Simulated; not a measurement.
# ThTe, r2SCAN: a self-consistent calculation at fixed positions

Program: an electronic-structure code (development build), plane waves with its own PAW datasets. The cell is a known structure type with other elements put in, at an estimated volume. It was generated, and needn't be a real material.

## Input

Lengths are in Å, energies in eV and positions fractional. Keys for the starting density, mixing and convergence are left out.

```yaml
crystal:
  lattice:
    - [0.0, 3.129106, 3.129106]
    - [3.129106, 0.0, 3.129106]
    - [3.129106, 3.129106, 0.0]
  atoms:
    - { symbol: Th, position: [0.0, 0.0, 0.0] }
    - { symbol: Te, position: [0.5, 0.5, 0.5] }
kpoints:
  mp_grid: { grid: [5, 5, 5], shift: [0.0, 0.0, 0.0] }
magnetization:
  spin_polarized: false
scf:
  occupations: { method: fermi_dirac, width: 0.0499 }
  lower_state_search: "off"
hamiltonian:
  pseudopotentials: { kind: paw }
  xc: r2scan
basis:
  ecutwfc: 500
```

## Result

- Free energy: -20241.6751 eV per cell, -10120.8375 eV per atom (its zero depends on the PAW datasets)
- Energy extrapolated to zero smearing: -20241.6636 eV per cell
- Valence electrons: 28
- k-points at the start of the run: 10
- Spin: not polarised

Electrons near each atom are the smooth valence density's integral over a sphere (radii in Å: Th 1.40, Te 1.40). The spheres may overlap, only waves up to 11 Å⁻¹ are summed, and the values aren't ionic charges.

| Atom | Electrons |
|---|---|
| Th 1 | 8.56 |
| Te 2 | 14.39 |

Long-wave Fourier components of the smooth valence density, as the integral over the cell of the density times exp(-iG·r), in electrons:

| h k l | d, Å | Re | Im |
|---|---|---|---|
| 0 0 1 | 3.613 | -5.64 | 0.00 |
| 0 1 0 | 3.613 | -5.64 | 0.00 |
| 1 0 0 | 3.613 | -5.64 | 0.00 |
| 1 1 1 | 3.613 | -5.64 | 0.00 |
| 0 1 1 | 3.129 | 13.8 | 0.00 |
| 1 0 1 | 3.129 | 13.8 | 0.00 |
| 1 1 0 | 3.129 | 13.8 | 0.00 |
| 0 1 -1 | 2.213 | 8.45 | 0.00 |
| 1 0 -1 | 2.213 | 8.45 | 0.00 |
| 1 1 2 | 2.213 | 8.45 | 0.00 |
| 1 2 1 | 2.213 | 8.45 | 0.00 |
| 1 -1 0 | 2.213 | 8.45 | 0.00 |
| 2 1 1 | 2.213 | 8.45 | 0.00 |
| 0 1 2 | 1.887 | -4.70 | 0.00 |

This state isn't known to be the ground state.
